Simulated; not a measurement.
# V4Ru4, a composed functional: a self-consistent calculation at fixed positions

Program: an electronic-structure code (development build), plane waves with its own PAW datasets. The cell is strained, with displaced atoms. It was generated, and needn't be a real material.

## Input

Lengths are in Å, energies in eV and positions fractional. Keys for the starting density, mixing and convergence are left out.

```yaml
crystal:
  lattice:
    - [5.843986, 2.920607, -0.015898]
    - [-0.047696, 5.936606, 0.057518]
    - [-0.023709, 0.030537, 3.057698]
  atoms:
    - { symbol: V, position: [0.258605, 0.092126, 0.463531] }
    - { symbol: V, position: [0.272944, 0.600072, 0.529929] }
    - { symbol: V, position: [0.738625, 0.389725, 0.483699] }
    - { symbol: V, position: [0.751352, 0.869956, 0.525563] }
    - { symbol: Ru, position: [0.009828, 0.017179, 0.020832] }
    - { symbol: Ru, position: [0.99532, 0.493517, 0.972235] }
    - { symbol: Ru, position: [0.505786, 0.246419, 0.013435] }
    - { symbol: Ru, position: [0.498281, 0.741133, 0.011918] }
kpoints:
  mp_grid: { grid: [3, 4, 6], shift: [0.0, 0.0, 0.0] }
magnetization:
  spin_polarized: false
scf:
  occupations: { method: tetrahedron }
  lower_state_search: "off"
hamiltonian:
  pseudopotentials: { kind: paw }
  xc: { exchange: { rpbe: 0.41, slater: 0.59 }, correlation: pbe }
basis:
  ecutwfc: 420
```

## Result

- Free energy: -34606.2641 eV per cell, -4325.7830 eV per atom (its zero depends on the PAW datasets)
- Valence electrons: 116
- k-points at the start of the run: 38
- Spin: not polarised

Electrons near each atom are the smooth valence density's integral over a sphere (radii in Å: V 1.40, Ru 1.40). The spheres may overlap, only waves up to 11 Å⁻¹ are summed, and the values aren't ionic charges.

| Atom | Electrons |
|---|---|
| V 1 | 12.79 |
| V 2 | 12.65 |
| V 3 | 12.77 |
| V 4 | 12.52 |
| Ru 5 | 15.42 |
| Ru 6 | 15.36 |
| Ru 7 | 15.44 |
| Ru 8 | 15.58 |

Long-wave Fourier components of the smooth valence density, as its integral over the cell times exp(-iG·r), in electrons:

| h k l | d, Å | Re | Im |
|---|---|---|---|
| 1 0 0 | 5.867 | -2.97 | 0.01 |
| 0 1 0 | 5.330 | -1.15 | -0.56 |
| 1 1 0 | 5.263 | 1.76 | -4.53 |
| 1 -1 0 | 3.290 | 1.53 | -0.44 |
| 2 1 0 | 3.242 | -3.24 | -4.62 |
| 0 0 1 | 3.057 | 5.64 | -1.01 |
| 1 2 0 | 2.968 | 5.30 | -4.18 |
| 2 0 0 | 2.933 | 5.33 | 1.11 |
| 1 0 -1 | 2.728 | 2.71 | -2.06 |
| 1 0 1 | 2.694 | 0.97 | 1.38 |
| 0 1 1 | 2.680 | -3.05 | -6.05 |
| 0 2 0 | 2.665 | 6.11 | -1.63 |
| 1 1 1 | 2.655 | -3.82 | -3.14 |
| 1 1 -1 | 2.631 | 3.77 | 0.95 |

This state isn't known to be the ground state.
